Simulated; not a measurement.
# Rb2PtCl6, r2SCAN: a self-consistent calculation at fixed positions

Program: an electronic-structure code (development build), plane waves with its own PAW datasets. The cell is strained, with displaced atoms. It was generated, and needn't be a real material.

## Input

Lengths are in Å, energies in eV and positions fractional. Keys for the starting density, mixing and convergence are left out.

```yaml
crystal:
  lattice:
    - [0.074755, 5.267943, 4.929773]
    - [4.897435, 0.110963, 4.893565]
    - [4.972637, 5.306938, 0.03576]
  atoms:
    - { symbol: Rb, position: [0.237446, 0.204724, 0.314787] }
    - { symbol: Rb, position: [0.750517, 0.739034, 0.771007] }
    - { symbol: Pt, position: [0.034454, 0.985394, 0.002713] }
    - { symbol: Cl, position: [0.72802, 0.225863, 0.294657] }
    - { symbol: Cl, position: [0.2406, 0.768103, 0.27498] }
    - { symbol: Cl, position: [0.304442, 0.779137, 0.711479] }
    - { symbol: Cl, position: [0.757867, 0.202788, 0.806195] }
    - { symbol: Cl, position: [0.217394, 0.228295, 0.797429] }
    - { symbol: Cl, position: [0.72014, 0.781929, 0.262186] }
kpoints:
  mp_grid: { grid: [3, 3, 3], shift: [0.0, 0.0, 0.5] }
magnetization:
  spin_polarized: false
scf:
  occupations: { method: fermi_dirac }
  lower_state_search: "off"
hamiltonian:
  pseudopotentials: { kind: paw }
  xc: r2scan
basis:
  ecutwfc: 500
```

## Result

- Free energy: -25605.1701 eV per cell, -2845.0189 eV per atom (its zero depends on the PAW datasets)
- Energy extrapolated to zero smearing: -25605.1668 eV per cell
- Valence electrons: 78
- k-points at the start of the run: 14
- Spin: not polarised

Electrons near each atom are the smooth valence density's integral over a sphere (radii in Å: Rb 1.40, Pt 1.40, Cl 1.28). The spheres may overlap, only waves up to 11 Å⁻¹ are summed, and the values aren't ionic charges.

| Atom | Electrons |
|---|---|
| Rb 1 | 7.47 |
| Rb 2 | 7.45 |
| Pt 3 | 16.91 |
| Cl 4 | 6.11 |
| Cl 5 | 6.15 |
| Cl 6 | 6.17 |
| Cl 7 | 6.15 |
| Cl 8 | 6.45 |
| Cl 9 | 6.18 |

Long-wave Fourier components of the smooth valence density, as its integral over the cell times exp(-iG·r), in electrons:

| h k l | d, Å | Re | Im |
|---|---|---|---|
| 1 1 1 | 5.856 | 16.9 | -2.28 |
| 0 0 1 | 5.803 | 12.8 | -0.36 |
| 1 0 0 | 5.745 | 13.5 | -2.82 |
| 0 1 0 | 5.691 | 22.9 | 1.79 |
| 1 0 1 | 5.230 | 13.1 | 1.10 |
| 0 1 1 | 4.896 | 12.0 | -1.43 |
| 1 1 0 | 4.893 | 11.9 | -6.42 |
| 1 1 2 | 3.628 | 13.7 | -2.11 |
| 2 1 1 | 3.599 | 12.2 | -6.57 |
| 0 1 -1 | 3.548 | 12.8 | 1.52 |
| 1 -1 0 | 3.522 | 12.9 | -1.78 |
| 1 0 -1 | 3.462 | 13.8 | 0.09 |
| 1 2 1 | 3.460 | 13.6 | 1.68 |
| 2 1 2 | 3.153 | 9.64 | -3.78 |

This state isn't known to be the ground state.
